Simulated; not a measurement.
# CdPtC6N6, r2SCAN: a self-consistent calculation at fixed positions

Program: an electronic-structure code (development build), plane waves with its own PAW datasets. The cell is a known structure type with other elements put in, at an estimated volume. It was generated, and needn't be a real material.

## Input

Lengths are in Å, energies in eV and positions fractional. Keys for the starting density, mixing and convergence are left out.

```yaml
crystal:
  lattice:
    - [0.0, 5.396781, 5.396781]
    - [5.396781, 0.0, 5.396781]
    - [5.396781, 5.396781, 0.0]
  atoms:
    - { symbol: Cd, position: [0.5, 0.5, 0.5] }
    - { symbol: Pt, position: [0.0, 0.0, 0.0] }
    - { symbol: C, position: [0.1936, 0.1936, 0.8064] }
    - { symbol: C, position: [0.8064, 0.8064, 0.1936] }
    - { symbol: C, position: [0.8064, 0.1936, 0.1936] }
    - { symbol: C, position: [0.1936, 0.8064, 0.8064] }
    - { symbol: C, position: [0.1936, 0.8064, 0.1936] }
    - { symbol: C, position: [0.8064, 0.1936, 0.8064] }
    - { symbol: "N", position: [0.2966, 0.2966, 0.7034] }
    - { symbol: "N", position: [0.7034, 0.7034, 0.2966] }
    - { symbol: "N", position: [0.7034, 0.2966, 0.2966] }
    - { symbol: "N", position: [0.2966, 0.7034, 0.7034] }
    - { symbol: "N", position: [0.2966, 0.7034, 0.2966] }
    - { symbol: "N", position: [0.7034, 0.2966, 0.7034] }
kpoints:
  mp_grid: { grid: [3, 3, 3], shift: [0.0, 0.0, 0.0] }
magnetization:
  spin_polarized: false
scf:
  occupations: { method: fermi_dirac }
  lower_state_search: "off"
hamiltonian:
  pseudopotentials: { kind: paw }
  xc: r2scan
basis:
  ecutwfc: 500
```

## Result

- Free energy: -24617.9320 eV per cell, -1758.4237 eV per atom (its zero depends on the PAW datasets)
- Energy extrapolated to zero smearing: -24617.9320 eV per cell
- Valence electrons: 92
- k-points at the start of the run: 4
- Spin: not polarised

Electrons near each atom are the smooth valence density's integral over a sphere (radii in Å: Cd 1.40, Pt 1.40, C 1.06, N 1.02). The spheres may overlap, only waves up to 11 Å⁻¹ are summed, and the values aren't ionic charges.

| Atom | Electrons |
|---|---|
| Cd 1 | 18.98 |
| Pt 2 | 17.41 |
| C 3 | 4.80 |
| C 4 | 4.80 |
| C 5 | 4.80 |
| C 6 | 4.80 |
| C 7 | 4.80 |
| C 8 | 4.80 |
| N 9 | 5.47 |
| N 10 | 5.47 |
| N 11 | 5.47 |
| N 12 | 5.47 |
| N 13 | 5.47 |
| N 14 | 5.47 |

Long-wave Fourier components of the smooth valence density, as its integral over the cell times exp(-iG·r), in electrons:

| h k l | d, Å | Re | Im |
|---|---|---|---|
| 0 0 1 | 6.232 | -3.05 | 0.00 |
| 0 1 0 | 6.232 | -3.05 | 0.00 |
| 1 0 0 | 6.232 | -3.05 | 0.00 |
| 1 1 1 | 6.232 | -3.05 | 0.00 |
| 0 1 1 | 5.397 | 50.8 | 0.00 |
| 1 0 1 | 5.397 | 50.8 | 0.00 |
| 1 1 0 | 5.397 | 50.8 | 0.00 |
| 0 1 -1 | 3.816 | 20.1 | 0.00 |
| 1 0 -1 | 3.816 | 20.1 | 0.00 |
| 1 1 2 | 3.816 | 20.1 | 0.00 |
| 1 2 1 | 3.816 | 20.1 | 0.00 |
| 1 -1 0 | 3.816 | 20.1 | 0.00 |
| 2 1 1 | 3.816 | 20.1 | 0.00 |
| 0 1 2 | 3.254 | -2.13 | 0.00 |

This state isn't known to be the ground state.
